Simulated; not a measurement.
# S2Cu, PBE +U with spin-orbit coupling: a self-consistent calculation at fixed positions

Program: an electronic-structure code (development build), plane waves with its own PAW datasets. The cell is a known structure type with other elements put in, at an estimated volume. It was generated, and needn't be a real material.

## Input

Lengths are in Å, energies in eV and positions fractional. Keys for the starting density, mixing and convergence are left out.

```yaml
crystal:
  lattice:
    - [3.31447282, 0.0, 0.0]
    - [1.65723641, -2.88365042, 0.0]
    - [0.0, 0.0, -14.76721493]
  atoms:
    - { symbol: S, position: [0.253, 0.494, 0.60526] }
    - { symbol: S, position: [0.253, 0.494, 0.39474] }
    - { symbol: Cu, position: [0.9202, 0.1596, 0.5], spin: 1, spin_axis: [0.0, 0.0, -1.0] }
kpoints:
  mp_grid: { grid: [6, 6, 2], shift: [0.0, 0.0, 0.0] }
magnetization:
  noncollinear: true
  spin_orbit: true
scf:
  occupations: { method: fermi_dirac }
hamiltonian:
  pseudopotentials: { kind: paw_fr }
  xc: pbe
  hubbard:
    projectors: all-electron-ortho-atomic
    sites: [{ species: Cu, l: d, u_eff: 5.37 }]
basis:
  ecutwfc: 420
```

## Result

- Free energy: -8427.3869 eV per cell, -2809.1290 eV per atom (its zero depends on the PAW datasets)
- Energy extrapolated to zero smearing: -8427.3407 eV per cell
- Valence electrons: 31
- k-points at the start of the run: 42
- Spin: spinor wavefunctions, with every site's spin moment under 0.01 μB

Electrons near each atom are the smooth valence density's integral over a sphere (radii in Å: S 1.32, Cu 1.40). The spheres may overlap, only waves up to 11 Å⁻¹ are summed, and the values aren't ionic charges.

| Atom | Electrons |
|---|---|
| S 1 | 5.00 |
| S 2 | 5.00 |
| Cu 3 | 18.56 |

Eigenvalues of the Hubbard occupation matrices (spin and orbital together):

- Cu 3 3d: 0.93 0.93 0.93 0.93 0.99 0.99 0.99 0.99 1.00 1.00

Long-wave Fourier components of the smooth valence density, as its integral over the cell times exp(-iG·r), in electrons:

| h k l | d, Å | Re | Im |
|---|---|---|---|
| 0 0 1 | 14.767 | -27.9 | 0.00 |
| 0 0 2 | 7.384 | 20.6 | 0.00 |
| 0 0 3 | 4.922 | -13.5 | 0.00 |
| 0 0 4 | 3.692 | 9.80 | 0.00 |
| 0 0 5 | 2.953 | -9.55 | 0.00 |
| 0 1 0 | 2.884 | 3.03 | -12.2 |
| 1 0 0 | 2.874 | 12.4 | 2.22 |
| 1 1 0 | 2.874 | 12.4 | -2.22 |
| 0 1 1 | 2.830 | -4.06 | 12.1 |
| 0 1 -1 | 2.830 | -4.06 | 12.1 |
| 1 0 1 | 2.821 | -12.3 | -3.26 |
| 1 0 -1 | 2.821 | -12.3 | -3.26 |
| 1 1 1 | 2.821 | -12.3 | 3.26 |
| 1 1 -1 | 2.821 | -12.3 | 3.26 |

This state isn't known to be the ground state.
